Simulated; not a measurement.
# Br2Zr2, a composed functional: a self-consistent calculation at fixed positions

Program: an electronic-structure code (development build), plane waves with its own PAW datasets. The cell is a crystal's, with a point defect. It was generated, and needn't be a real material.

## Input

Lengths are in Å, energies in eV and positions fractional. Keys for the starting density, mixing and convergence are left out.

```yaml
crystal:
  lattice:
    - [3.583874, 0.00222, -0.009677]
    - [-1.790014, 3.10036, 0.007058]
    - [-1.817143, 1.039558, 9.578516]
  atoms:
    - { symbol: Br, position: [0.217195, 0.764353, 0.633956] }
    - { symbol: Zr, position: [0.866598, 0.2626, 0.377044] }
    - { symbol: Br, position: [0.424525, 0.628645, 0.169481] }
    - { symbol: Zr, position: [0.611383, 0.365299, 0.829664] }
kpoints:
  mp_grid: { grid: [6, 6, 2], shift: [0.0, 0.5, 0.5] }
magnetization:
  spin_polarized: false
scf:
  occupations: { method: fermi_dirac, width: 0.0173 }
  lower_state_search: "off"
hamiltonian:
  pseudopotentials: { kind: paw }
  xc: { exchange: r2scan, correlation: pbesol }
basis:
  ecutwfc: 500
```

## Result

- Free energy: -14003.4245 eV per cell, -3500.8561 eV per atom (its zero depends on the PAW datasets)
- Energy extrapolated to zero smearing: -14003.4211 eV per cell
- Valence electrons: 38
- k-points at the start of the run: 36
- Spin: not polarised

Electrons near each atom are the smooth valence density's integral over a sphere (radii in Å: Br 1.40, Zr 1.40). The spheres may overlap, only waves up to 11 Å⁻¹ are summed, and the values aren't ionic charges.

| Atom | Electrons |
|---|---|
| Br 1 | 6.27 |
| Zr 2 | 9.83 |
| Br 3 | 6.16 |
| Zr 4 | 9.81 |

Long-wave Fourier components of the smooth valence density, as its integral over the cell times exp(-iG·r), in electrons:

| h k l | d, Å | Re | Im |
|---|---|---|---|
| 0 0 1 | 9.573 | -3.72 | 1.11 |
| 0 0 2 | 4.786 | -7.78 | 7.24 |
| 0 0 3 | 3.191 | -2.76 | -3.22 |
| 1 0 0 | 3.086 | -2.55 | 3.86 |
| 1 -1 -1 | 3.085 | -5.05 | -3.95 |
| 0 1 0 | 3.083 | -6.20 | -5.17 |
| 1 0 -1 | 3.037 | -7.13 | 3.77 |
| 0 1 1 | 3.033 | -3.11 | 0.10 |
| 1 -1 0 | 3.028 | -6.30 | -0.28 |
| 1 -1 -2 | 2.853 | -2.80 | 4.18 |
| 0 1 -1 | 2.846 | -1.83 | 2.27 |
| 1 0 1 | 2.846 | -5.33 | -3.94 |
| 1 0 -2 | 2.736 | 13.1 | -2.49 |
| 0 1 2 | 2.731 | 14.8 | -1.16 |

This state isn't known to be the ground state.
